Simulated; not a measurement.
# TbTl3, r2SCAN +U: a self-consistent calculation at fixed positions

Program: an electronic-structure code (development build), plane waves with its own PAW datasets. The cell is a known structure type with other elements put in, at an estimated volume. It was generated, and needn't be a real material.

## Input

Lengths are in Å, energies in eV and positions fractional. Keys for the starting density, mixing and convergence are left out.

```yaml
crystal:
  lattice:
    - [4.72477954, 0.0, 0.0]
    - [0.0, 4.72477954, 0.0]
    - [0.0, 0.0, 4.72477954]
  atoms:
    - { symbol: Tb, position: [0.0, 0.0, 0.0] }
    - { symbol: Tl, position: [0.0, 0.5, 0.5] }
    - { symbol: Tl, position: [0.5, 0.0, 0.5] }
    - { symbol: Tl, position: [0.5, 0.5, 0.0] }
kpoints:
  mp_grid: { grid: [4, 4, 4], shift: [0.5, 0.5, 0.5] }
magnetization:
  spin_polarized: false
scf:
  occupations: { method: fermi_dirac }
hamiltonian:
  pseudopotentials: { kind: paw }
  xc: r2scan
  hubbard:
    projectors: all-electron-ortho-atomic
    sites: [{ species: Tb, l: f, u: 7.33, j: 0.72 }]
basis:
  ecutwfc: 500
```

## Result

- Free energy: -44328.4550 eV per cell, -11082.1137 eV per atom (its zero depends on the PAW datasets)
- Energy extrapolated to zero smearing: -44328.3942 eV per cell
- Valence electrons: 58
- k-points at the start of the run: 32 (the crystal's symmetry wasn't imposed)
- Spin: not polarised

Electrons near each atom are the smooth valence density's integral over a sphere (radii in Å: Tb 1.40, Tl 1.40). The spheres may overlap, only waves up to 11 Å⁻¹ are summed, and the values aren't ionic charges.

| Atom | Electrons |
|---|---|
| Tb 1 | 16.63 |
| Tl 2 | 11.36 |
| Tl 3 | 11.36 |
| Tl 4 | 11.36 |

Eigenvalues of the Hubbard occupation matrices (for one spin):

- Tb 1 4f: 0.01 0.01 0.01 1.00 1.00 1.00 1.00

Long-wave Fourier components of the smooth valence density, as its integral over the cell times exp(-iG·r), in electrons:

| h k l | d, Å | Re | Im |
|---|---|---|---|
| 0 0 1 | 4.725 | 5.11 | 0.00 |
| 0 1 0 | 4.725 | 5.11 | 0.00 |
| 1 0 0 | 4.725 | 5.11 | 0.00 |
| 0 1 1 | 3.341 | 4.54 | 0.00 |
| 0 1 -1 | 3.341 | 4.54 | 0.00 |
| 1 0 1 | 3.341 | 4.54 | 0.00 |
| 1 0 -1 | 3.341 | 4.54 | 0.00 |
| 1 1 0 | 3.341 | 4.54 | 0.00 |
| 1 -1 0 | 3.341 | 4.54 | 0.00 |
| 1 1 1 | 2.728 | 29.1 | 0.00 |
| 1 1 -1 | 2.728 | 29.1 | 0.00 |
| 1 -1 1 | 2.728 | 29.1 | 0.00 |
| 1 -1 -1 | 2.728 | 29.1 | 0.00 |
| 0 0 2 | 2.362 | 24.4 | 0.00 |

A later search on this cell and these settings reached a lower state, so the state above isn't the ground state.
